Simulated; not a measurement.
# Hg2F6, r2SCAN: a self-consistent calculation at fixed positions

Program: an electronic-structure code (development build), plane waves with its own PAW datasets. The cell is a known structure type with other elements put in, at an estimated volume. It was generated, and needn't be a real material.

## Input

Lengths are in Å, energies in eV and positions fractional. Keys for the starting density, mixing and convergence are left out.

```yaml
crystal:
  lattice:
    - [2.470183, 3.72274, 0.0]
    - [2.470183, -3.72274, 0.0]
    - [0.0, 0.0, -7.24587]
  atoms:
    - { symbol: Hg, position: [0.2138, 0.7862, 0.75] }
    - { symbol: Hg, position: [0.7862, 0.2138, 0.25] }
    - { symbol: F, position: [0.6004, 0.7056, 0.75] }
    - { symbol: F, position: [0.7056, 0.6004, 0.25] }
    - { symbol: F, position: [0.0338, 0.4458, 0.9315] }
    - { symbol: F, position: [0.0338, 0.4458, 0.5685] }
    - { symbol: F, position: [0.4458, 0.0338, 0.0685] }
    - { symbol: F, position: [0.4458, 0.0338, 0.4315] }
kpoints:
  mp_grid: { grid: [5, 5, 3], shift: [0.5, 0.5, 0.0] }
magnetization:
  spin_polarized: false
scf:
  occupations: { method: cold, width: 0.2495 }
  lower_state_search: "off"
hamiltonian:
  pseudopotentials: { kind: paw }
  xc: r2scan
basis:
  ecutwfc: 500
```

## Result

- Free energy: -32502.0284 eV per cell, -4062.7535 eV per atom (its zero depends on the PAW datasets)
- Energy extrapolated to zero smearing: -32502.0237 eV per cell
- Valence electrons: 82
- k-points at the start of the run: 18
- Spin: not polarised

Electrons near each atom are the smooth valence density's integral over a sphere (radii in Å: Hg 1.40, F 0.96). The spheres may overlap, only waves up to 11 Å⁻¹ are summed, and the values aren't ionic charges.

| Atom | Electrons |
|---|---|
| Hg 1 | 18.83 |
| Hg 2 | 18.83 |
| F 3 | 6.71 |
| F 4 | 6.71 |
| F 5 | 6.69 |
| F 6 | 6.69 |
| F 7 | 6.69 |
| F 8 | 6.69 |

Long-wave Fourier components of the smooth valence density, as its integral over the cell times exp(-iG·r), in electrons:

| h k l | d, Å | Re | Im |
|---|---|---|---|
| 0 1 0 | 4.117 | 0.41 | 2.89 |
| 1 0 0 | 4.117 | 0.41 | 2.89 |
| 1 -1 0 | 3.723 | -36.5 | 0.00 |
| 0 0 2 | 3.623 | -24.3 | 0.00 |
| 0 1 1 | 3.579 | -28.7 | -6.31 |
| 0 1 -1 | 3.579 | 28.7 | 6.31 |
| 1 0 1 | 3.579 | 28.7 | 6.31 |
| 1 0 -1 | 3.579 | -28.7 | -6.31 |
| 1 -1 1 | 3.311 | -0.43 | 0.00 |
| 1 -1 -1 | 3.311 | 0.43 | 0.00 |
| 0 1 2 | 2.720 | 0.57 | -11.7 |
| 0 1 -2 | 2.720 | 0.57 | -11.7 |
| 1 0 2 | 2.720 | 0.57 | -11.7 |
| 1 0 -2 | 2.720 | 0.57 | -11.7 |

This state isn't known to be the ground state.
